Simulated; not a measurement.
# YSi2, PBE: a self-consistent calculation at fixed positions

Program: an electronic-structure code (development build), plane waves with its own PAW datasets. The cell is a known structure type with other elements put in, then strained and with its atoms displaced. It was generated, and needn't be a real material.

## Input

Lengths are in Å, energies in eV and positions fractional. Keys for the starting density, mixing and convergence are left out.

```yaml
crystal:
  lattice:
    - [1.863621, 3.400152, 0.01358]
    - [-1.856544, 3.396066, -0.041682]
    - [0.058434, -0.017156, 4.053264]
  atoms:
    - { symbol: "Y", position: [0.009274, 0.986946, 0.025814] }
    - { symbol: Si, position: [0.330021, 0.28859, 0.485451] }
    - { symbol: Si, position: [0.637079, 0.67844, 0.529723] }
kpoints:
  mp_grid: { grid: [6, 6, 5], shift: [0.5, 0.5, 0.5] }
magnetization:
  spin_polarized: false
scf:
  occupations: { method: fermi_dirac }
  lower_state_search: "off"
hamiltonian:
  pseudopotentials: { kind: paw }
  xc: pbe
basis:
  ecutwfc: 420
```

## Result

- Free energy: -5120.9826 eV per cell, -1706.9942 eV per atom (its zero depends on the PAW datasets)
- Energy extrapolated to zero smearing: -5120.9576 eV per cell
- Valence electrons: 19
- k-points at the start of the run: 90
- Spin: not polarised

Electrons near each atom are the smooth valence density's integral over a sphere (radii in Å: Y 1.40, Si 1.40). The spheres may overlap, only waves up to 11 Å⁻¹ are summed, and the values aren't ionic charges.

| Atom | Electrons |
|---|---|
| Y 1 | 9.07 |
| Si 2 | 4.06 |
| Si 3 | 4.05 |

Long-wave Fourier components of the smooth valence density, as its integral over the cell times exp(-iG·r), in electrons:

| h k l | d, Å | Re | Im |
|---|---|---|---|
| 0 0 1 | 4.052 | 2.92 | -0.96 |
| 1 1 0 | 3.398 | 4.29 | -0.25 |
| 1 0 0 | 3.266 | 4.17 | -0.52 |
| 0 1 0 | 3.259 | 4.88 | 0.38 |
| 1 1 -1 | 2.615 | 4.98 | 0.98 |
| 1 1 1 | 2.593 | 5.25 | -0.45 |
| 0 1 -1 | 2.577 | 4.73 | 1.13 |
| 1 0 1 | 2.570 | 4.77 | -0.90 |
| 1 0 -1 | 2.516 | 4.93 | 0.56 |
| 0 1 1 | 2.504 | 4.23 | -0.32 |
| 0 0 2 | 2.026 | 2.85 | -0.90 |
| 2 1 0 | 1.937 | 2.61 | -0.09 |
| 1 2 0 | 1.933 | 2.55 | 0.26 |
| 1 -1 0 | 1.859 | 2.14 | -0.33 |

This state isn't known to be the ground state.
